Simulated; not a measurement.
# Sr2MoFeP6, PBE +U: a self-consistent calculation at fixed positions

Program: an electronic-structure code (development build), plane waves with its own PAW datasets. The cell is a known structure type with other elements put in, at an estimated volume. It was generated, and needn't be a real material.

## Input

Lengths are in Å, energies in eV and positions fractional. Keys for the starting density, mixing and convergence are left out.

```yaml
crystal:
  lattice:
    - [0.0, 6.223871, 0.0]
    - [6.223871, 0.0, 0.0]
    - [3.111936, 3.111936, -4.4157]
  atoms:
    - { symbol: Sr, position: [0.75, 0.25, 0.5] }
    - { symbol: Sr, position: [0.25, 0.75, 0.5] }
    - { symbol: Mo, position: [0.5, 0.5, 0.0] }
    - { symbol: Fe, position: [0.0, 0.0, 0.0] }
    - { symbol: P, position: [0.235, 0.235, 0.53] }
    - { symbol: P, position: [0.765, 0.765, 0.47] }
    - { symbol: P, position: [0.248, 0.248, 0.0] }
    - { symbol: P, position: [0.248, 0.752, 0.0] }
    - { symbol: P, position: [0.752, 0.752, 0.0] }
    - { symbol: P, position: [0.752, 0.248, 0.0] }
kpoints:
  mp_grid: { grid: [4, 4, 4], shift: [0.0, 0.0, 0.0] }
magnetization:
  spin_polarized: false
scf:
  occupations: { method: fermi_dirac }
  lower_state_search: "off"
hamiltonian:
  pseudopotentials: { kind: paw }
  xc: pbe
  hubbard:
    projectors: all-electron-ortho-atomic
    sites: [{ species: Fe, l: d, u_eff: 1.4 }]
basis:
  ecutwfc: 420
```

## Result

- Free energy: -21057.9604 eV per cell, -2105.7960 eV per atom (its zero depends on the PAW datasets)
- Energy extrapolated to zero smearing: -21057.8361 eV per cell
- Valence electrons: 80
- k-points at the start of the run: 13
- Spin: not polarised

Electrons near each atom are the smooth valence density's integral over a sphere (radii in Å: Sr 1.40, Mo 1.40, Fe 1.40, P 1.39). The spheres may overlap, only waves up to 11 Å⁻¹ are summed, and the values aren't ionic charges.

| Atom | Electrons |
|---|---|
| Sr 1 | 8.14 |
| Sr 2 | 8.14 |
| Mo 3 | 13.58 |
| Fe 4 | 17.17 |
| P 5 | 4.85 |
| P 6 | 4.85 |
| P 7 | 4.85 |
| P 8 | 4.85 |
| P 9 | 4.85 |
| P 10 | 4.85 |

Eigenvalues of the Hubbard occupation matrices (for one spin):

- Fe 4 3d: 0.63 0.64 0.78 0.78 0.78

Long-wave Fourier components of the smooth valence density, as its integral over the cell times exp(-iG·r), in electrons:

| h k l | d, Å | Re | Im |
|---|---|---|---|
| 0 1 0 | 5.087 | 3.72 | 0.00 |
| 0 1 1 | 5.087 | 3.72 | 0.00 |
| 1 0 0 | 5.087 | 3.72 | 0.00 |
| 1 0 1 | 5.087 | 3.72 | 0.00 |
| 0 0 1 | 4.416 | 17.1 | 0.00 |
| 1 1 1 | 4.401 | 17.0 | 0.00 |
| 1 -1 0 | 4.401 | 17.0 | 0.00 |
| 1 1 0 | 3.117 | 25.6 | 0.00 |
| 1 1 2 | 3.117 | 25.6 | 0.00 |
| 1 -1 1 | 3.117 | 25.6 | 0.00 |
| 1 -1 -1 | 3.117 | 25.6 | 0.00 |
| 0 2 1 | 3.112 | 25.5 | 0.00 |
| 2 0 1 | 3.112 | 25.5 | 0.00 |
| 0 1 -1 | 2.661 | 3.31 | 0.00 |

This state isn't known to be the ground state.
